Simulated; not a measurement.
# O6K4Si2Li2, LDA: a self-consistent calculation at fixed positions

Program: an electronic-structure code (development build), plane waves with its own PAW datasets. The cell is a known structure type with other elements put in, at an estimated volume. It was generated, and needn't be a real material.

## Input

Lengths are in Å, energies in eV and positions fractional. Keys for the starting density, mixing and convergence are left out.

```yaml
crystal:
  lattice:
    - [4.537419, 3.149418, 0.0]
    - [4.537419, -3.149418, 0.0]
    - [1.657802, 0.0, -7.434853]
  atoms:
    - { symbol: O, position: [0.9067, 0.5765, 0.9137] }
    - { symbol: O, position: [0.4235, 0.0933, 0.0863] }
    - { symbol: K, position: [0.0, 0.0, 0.0] }
    - { symbol: Si, position: [0.4888, 0.2146, 0.2167] }
    - { symbol: Si, position: [0.7854, 0.5112, 0.7833] }
    - { symbol: Li, position: [0.5423, 0.7355, 0.0305] }
    - { symbol: Li, position: [0.2645, 0.4577, 0.9695] }
    - { symbol: K, position: [0.4933, 0.1593, 0.6755] }
    - { symbol: K, position: [0.8407, 0.5067, 0.3245] }
    - { symbol: O, position: [0.5051, 0.6299, 0.7868] }
    - { symbol: O, position: [0.3701, 0.4949, 0.2132] }
    - { symbol: O, position: [0.6768, 0.0606, 0.3337] }
    - { symbol: O, position: [0.9394, 0.3232, 0.6663] }
    - { symbol: K, position: [0.1646, 0.8354, 0.5] }
kpoints:
  mp_grid: { grid: [4, 4, 3], shift: [0.5, 0.5, 0.5] }
magnetization:
  spin_polarized: false
scf:
  occupations: { method: methfessel_paxton, width: 0.0141 }
  lower_state_search: "off"
hamiltonian:
  pseudopotentials: { kind: paw }
  xc: lda
basis:
  ecutwfc: 420
```

## Result

- Free energy: -10944.3150 eV per cell, -781.7368 eV per atom (its zero depends on the PAW datasets)
- Energy extrapolated to zero smearing: -10944.3149 eV per cell
- Valence electrons: 86
- k-points at the start of the run: 16
- Spin: not polarised

Electrons near each atom are the smooth valence density's integral over a sphere (radii in Å: O 0.95, K 1.40, Si 1.40, Li 1.40). The spheres may overlap, only waves up to 11 Å⁻¹ are summed, and the values aren't ionic charges.

| Atom | Electrons |
|---|---|
| O 1 | 5.92 |
| O 2 | 5.92 |
| K 3 | 7.91 |
| Si 4 | 9.26 |
| Si 5 | 9.26 |
| Li 6 | 3.47 |
| Li 7 | 3.47 |
| K 8 | 7.88 |
| K 9 | 7.88 |
| O 10 | 5.90 |
| O 11 | 5.90 |
| O 12 | 5.90 |
| O 13 | 5.90 |
| K 14 | 7.85 |

Long-wave Fourier components of the smooth valence density, as its integral over the cell times exp(-iG·r), in electrons:

| h k l | d, Å | Re | Im |
|---|---|---|---|
| 0 0 1 | 7.435 | 6.13 | 0.00 |
| 0 1 0 | 5.133 | -3.95 | -3.85 |
| 1 0 0 | 5.133 | -3.95 | 3.85 |
| 0 1 1 | 4.498 | -2.61 | -1.63 |
| 1 0 1 | 4.498 | -2.61 | 1.63 |
| 1 1 0 | 4.429 | -0.82 | 0.00 |
| 1 1 1 | 4.231 | 6.43 | 0.00 |
| 0 1 -1 | 3.995 | -1.07 | 5.05 |
| 1 0 -1 | 3.995 | -1.07 | -5.05 |
| 0 0 2 | 3.717 | -3.62 | 0.00 |
| 1 1 -1 | 3.486 | -14.2 | 0.00 |
| 1 1 2 | 3.212 | 6.91 | 0.00 |
| 0 1 2 | 3.209 | 2.89 | 0.50 |
| 1 0 2 | 3.209 | 2.89 | -0.50 |

This state isn't known to be the ground state.
